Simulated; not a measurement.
# La3Mg3Tl3, PBE: a self-consistent calculation at fixed positions

Program: an electronic-structure code (development build), plane waves with its own PAW datasets. The cell is strained, with displaced atoms. It was generated, and needn't be a real material.

## Input

Lengths are in Å, energies in eV and positions fractional. Keys for the starting density, mixing and convergence are left out.

```yaml
crystal:
  lattice:
    - [7.690352, 0.032446, 0.140843]
    - [-3.817078, 6.72353, 0.005221]
    - [0.086139, 0.053419, 4.795732]
  atoms:
    - { symbol: La, position: [0.431588, 0.944554, 0.943059] }
    - { symbol: La, position: [0.545464, 0.535295, 0.973657] }
    - { symbol: La, position: [0.991566, 0.400125, 0.044966] }
    - { symbol: Mg, position: [0.781917, 0.037837, 0.511947] }
    - { symbol: Mg, position: [0.270843, 0.225723, 0.422149] }
    - { symbol: Mg, position: [0.969283, 0.746092, 0.483656] }
    - { symbol: Tl, position: [0.048985, 0.016991, 0.988288] }
    - { symbol: Tl, position: [0.624619, 0.312149, 0.493886] }
    - { symbol: Tl, position: [0.317296, 0.603414, 0.510141] }
kpoints:
  mp_grid: { grid: [3, 3, 4], shift: [0.0, 0.5, 0.5] }
magnetization:
  spin_polarized: false
scf:
  occupations: { method: fermi_dirac }
  lower_state_search: "off"
hamiltonian:
  pseudopotentials: { kind: paw }
  xc: pbe
basis:
  ecutwfc: 420
```

## Result

- Free energy: -58855.7899 eV per cell, -6539.5322 eV per atom (its zero depends on the PAW datasets)
- Energy extrapolated to zero smearing: -58855.7292 eV per cell
- Valence electrons: 102
- k-points at the start of the run: 18
- Spin: not polarised

Electrons near each atom are the smooth valence density's integral over a sphere (radii in Å: La 1.40, Mg 1.40, Tl 1.40). The spheres may overlap, only waves up to 11 Å⁻¹ are summed, and the values aren't ionic charges.

| Atom | Electrons |
|---|---|
| La 1 | 8.21 |
| La 2 | 8.26 |
| La 3 | 8.22 |
| Mg 4 | 8.92 |
| Mg 5 | 9.18 |
| Mg 6 | 8.84 |
| Tl 7 | 11.45 |
| Tl 8 | 11.56 |
| Tl 9 | 11.52 |

Long-wave Fourier components of the smooth valence density, as its integral over the cell times exp(-iG·r), in electrons:

| h k l | d, Å | Re | Im |
|---|---|---|---|
| 0 1 0 | 6.738 | 0.52 | -7.14 |
| 1 0 0 | 6.699 | 0.05 | -4.87 |
| 1 -1 0 | 6.654 | 6.83 | -0.63 |
| 0 0 1 | 4.793 | -13.9 | -1.55 |
| 1 0 1 | 3.979 | 2.63 | -7.63 |
| 0 1 1 | 3.947 | 0.45 | 5.30 |
| 1 -1 1 | 3.927 | -0.15 | -0.96 |
| 1 1 0 | 3.892 | 14.3 | 8.38 |
| 1 -2 0 | 3.865 | 8.55 | 2.41 |
| 0 1 -1 | 3.865 | 10.7 | -0.05 |
| 1 -1 -1 | 3.852 | 3.93 | 4.62 |
| 2 -1 0 | 3.843 | 10.8 | -8.28 |
| 1 0 -1 | 3.822 | 7.45 | 0.36 |
| 0 2 0 | 3.369 | 5.63 | -4.18 |

This state isn't known to be the ground state.
